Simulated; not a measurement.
# Si2Ru2Er, a composed functional: a self-consistent calculation at fixed positions

Program: an electronic-structure code (development build), plane waves with its own PAW datasets. The cell is disordered. It was generated, and needn't be a real material.

## Input

Lengths are in Å, energies in eV and positions fractional. Keys for the starting density, mixing and convergence are left out.

```yaml
crystal:
  lattice:
    - [4.710864, -0.409896, -0.242807]
    - [-0.685321, 4.24017, 0.64225]
    - [0.580643, 0.210297, 4.546965]
  atoms:
    - { symbol: Si, position: [0.281285, 0.849713, 0.585041] }
    - { symbol: Si, position: [0.958567, 0.891629, 0.191869] }
    - { symbol: Ru, position: [0.489544, 0.012899, 0.091603] }
    - { symbol: Ru, position: [0.123212, 0.269501, 0.727193] }
    - { symbol: Er, position: [0.716777, 0.636897, 0.743654] }
kpoints:
  mp_grid: { grid: [4, 5, 4], shift: [0.0, 0.0, 0.0] }
magnetization:
  spin_polarized: false
scf:
  occupations: { method: fermi_dirac }
  lower_state_search: "off"
hamiltonian:
  pseudopotentials: { kind: paw }
  xc: { exchange: { b88: 0.18, rpbe: 0.82 }, correlation: lyp }
basis:
  ecutwfc: 420
```

## Result

- Free energy: -25139.5995 eV per cell, -5027.9199 eV per atom (its zero depends on the PAW datasets)
- Energy extrapolated to zero smearing: -25139.3360 eV per cell
- Valence electrons: 62
- k-points at the start of the run: 42
- Spin: not polarised

Electrons near each atom are the smooth valence density's integral over a sphere (radii in Å: Si 1.40, Ru 1.40, Er 1.40). The spheres may overlap, only waves up to 11 Å⁻¹ are summed, and the values aren't ionic charges.

| Atom | Electrons |
|---|---|
| Si 1 | 4.09 |
| Si 2 | 3.71 |
| Ru 3 | 15.33 |
| Ru 4 | 15.40 |
| Er 5 | 20.47 |

Long-wave Fourier components of the smooth valence density, as its integral over the cell times exp(-iG·r), in electrons:

| h k l | d, Å | Re | Im |
|---|---|---|---|
| 1 0 0 | 4.553 | -5.55 | 6.09 |
| 0 0 1 | 4.489 | 6.93 | 22.5 |
| 0 1 0 | 4.125 | 2.20 | 3.07 |
| 1 -1 0 | 3.565 | 9.93 | -1.82 |
| 1 0 1 | 3.406 | -16.4 | 10.0 |
| 0 1 1 | 3.385 | 7.62 | -18.4 |
| 1 0 -1 | 3.021 | -1.44 | -7.24 |
| 1 -1 -1 | 2.900 | -6.53 | -23.6 |
| 0 1 -1 | 2.778 | 9.70 | 15.0 |
| 1 1 0 | 2.718 | -22.9 | -16.1 |
| 1 -1 1 | 2.694 | -8.70 | 19.3 |
| 1 1 1 | 2.564 | 10.2 | -8.07 |
| 2 0 0 | 2.276 | -3.61 | -10.6 |
| 2 -1 0 | 2.264 | 17.3 | 13.8 |

This state isn't known to be the ground state.
